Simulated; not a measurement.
# Co4Pd6, a composed functional: a self-consistent calculation at fixed positions

Program: an electronic-structure code (development build), plane waves with its own PAW datasets. The cell is a known structure type with other elements put in, at an estimated volume. It was generated, and needn't be a real material.

## Input

Lengths are in Å, energies in eV and positions fractional. Keys for the starting density, mixing and convergence are left out.

```yaml
crystal:
  lattice:
    - [0.0, 4.44874395, 0.0]
    - [6.86966649, -2.22437197, 0.0]
    - [0.0, 0.0, -4.41998103]
  atoms:
    - { symbol: Co, position: [0.3, 0.2, 0.75], spin: 3.0 }
    - { symbol: Co, position: [0.7, 0.8, 0.25], spin: 3.0 }
    - { symbol: Co, position: [0.9, 0.2, 0.25], spin: 3.0 }
    - { symbol: Co, position: [0.1, 0.8, 0.75], spin: 3.0 }
    - { symbol: Pd, position: [0.72, 0.0, 0.75], spin: 1.0 }
    - { symbol: Pd, position: [0.28, 0.0, 0.25], spin: 1.0 }
    - { symbol: Pd, position: [0.92, 0.4, 0.75], spin: 1.0 }
    - { symbol: Pd, position: [0.08, 0.6, 0.25], spin: 1.0 }
    - { symbol: Pd, position: [0.48, 0.4, 0.25], spin: 1.0 }
    - { symbol: Pd, position: [0.52, 0.6, 0.75], spin: 1.0 }
kpoints:
  mp_grid: { grid: [4, 3, 4], shift: [0.0, 0.5, 0.0] }
magnetization:
  spin_polarized: true
scf:
  occupations: { method: fermi_dirac }
hamiltonian:
  pseudopotentials: { kind: paw }
  xc:
    exchange: { pbe: { weight: 1.0, kappa: 0.779, mu: 0.1299 } }
    correlation: { pbesol: 1.0 }
basis:
  ecutwfc: 420
```

## Result

- Free energy: -61850.8343 eV per cell, -6185.0834 eV per atom (its zero depends on the PAW datasets)
- Energy extrapolated to zero smearing: -61850.6210 eV per cell
- Valence electrons: 176
- k-points at the start of the run: 21
- Spin: collinear
- Total spin moment of the cell: about 9.7 μB

Electrons near each atom are the smooth valence density's integral over a sphere (radii in Å: Co 1.39, Pd 1.40). The spheres may overlap, only waves up to 11 Å⁻¹ are summed, and the values aren't ionic charges. The spin moments are the program's own, from other spheres that don't overlap.

| Atom | Electrons | Spin moment, μB |
|---|---|---|
| Co 1 | 16.55 | 2.03 |
| Co 2 | 16.55 | 2.03 |
| Co 3 | 16.55 | 2.03 |
| Co 4 | 16.55 | 2.03 |
| Pd 5 | 17.51 | 0.34 |
| Pd 6 | 17.51 | 0.34 |
| Pd 7 | 17.52 | 0.30 |
| Pd 8 | 17.52 | 0.30 |
| Pd 9 | 17.52 | 0.30 |
| Pd 10 | 17.52 | 0.30 |

Long-wave Fourier components of the smooth valence density, as its integral over the cell times exp(-iG·r), in electrons:

| h k l | d, Å | Re | Im |
|---|---|---|---|
| 0 1 0 | 6.870 | -0.68 | 0.00 |
| 1 0 0 | 4.232 | 5.75 | 0.00 |
| 1 -1 0 | 4.232 | 5.75 | 0.00 |
| 0 2 0 | 3.435 | -1.80 | 0.00 |
| 1 1 0 | 3.191 | -2.11 | 0.00 |
| 1 -2 0 | 3.191 | -2.11 | 0.00 |
| 1 0 1 | 3.057 | 1.44 | 0.00 |
| 1 0 -1 | 3.057 | -1.44 | 0.00 |
| 1 -1 1 | 3.057 | 1.44 | 0.00 |
| 1 -1 -1 | 3.057 | -1.44 | 0.00 |
| 1 1 1 | 2.587 | -1.15 | 0.00 |
| 1 1 -1 | 2.587 | 1.15 | 0.00 |
| 1 -2 1 | 2.587 | -1.15 | 0.00 |
| 1 -2 -1 | 2.587 | 1.15 | 0.00 |

This state isn't known to be the ground state.
